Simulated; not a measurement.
# HoIn, PBE: a self-consistent calculation at fixed positions

Program: an electronic-structure code (development build), plane waves with its own PAW datasets. The cell matches entry 2310227 of the Crystallography Open Database, at 1.030 times its volume per atom.

## Input

Lengths are in Å, energies in eV and positions fractional. Keys for the starting density, mixing and convergence are left out.

```yaml
crystal:
  lattice:
    - [3.811259, 0.0, 0.0]
    - [0.0, 3.811259, 0.0]
    - [0.0, 0.0, 3.811259]
  atoms:
    - { symbol: Ho, position: [0.0, 0.0, 0.0] }
    - { symbol: In, position: [0.5, 0.5, 0.5] }
kpoints:
  mp_grid: { grid: [5, 5, 5], shift: [0.0, 0.0, 0.0] }
magnetization:
  spin_polarized: false
scf:
  occupations: { method: fermi_dirac }
  lower_state_search: "off"
hamiltonian:
  pseudopotentials: { kind: paw }
  xc: pbe
basis:
  ecutwfc: 420
```

## Result

- Free energy: -16915.9025 eV per cell, -8457.9512 eV per atom (its zero depends on the PAW datasets)
- Energy extrapolated to zero smearing: -16915.5591 eV per cell
- Valence electrons: 34
- k-points at the start of the run: 10
- Spin: not polarised

Electrons near each atom are the smooth valence density's integral over a sphere (radii in Å: Ho 1.40, In 1.40). The spheres may overlap, only waves up to 11 Å⁻¹ are summed, and the values aren't ionic charges.

| Atom | Electrons |
|---|---|
| Ho 1 | 18.92 |
| In 2 | 11.50 |

Long-wave Fourier components of the smooth valence density, as its integral over the cell times exp(-iG·r), in electrons:

| h k l | d, Å | Re | Im |
|---|---|---|---|
| 0 0 1 | 3.811 | 6.50 | 0.00 |
| 0 1 0 | 3.811 | 6.50 | 0.00 |
| 1 0 0 | 3.811 | 6.50 | 0.00 |
| 0 1 1 | 2.695 | 19.4 | 0.00 |
| 0 1 -1 | 2.695 | 19.4 | 0.00 |
| 1 0 1 | 2.695 | 19.4 | 0.00 |
| 1 0 -1 | 2.695 | 19.4 | 0.00 |
| 1 1 0 | 2.695 | 19.4 | 0.00 |
| 1 -1 0 | 2.695 | 19.4 | 0.00 |
| 1 1 1 | 2.200 | 5.25 | 0.00 |
| 1 1 -1 | 2.200 | 5.25 | 0.00 |
| 1 -1 1 | 2.200 | 5.25 | 0.00 |
| 1 -1 -1 | 2.200 | 5.25 | 0.00 |
| 0 0 2 | 1.906 | 13.3 | 0.00 |

This state isn't known to be the ground state.
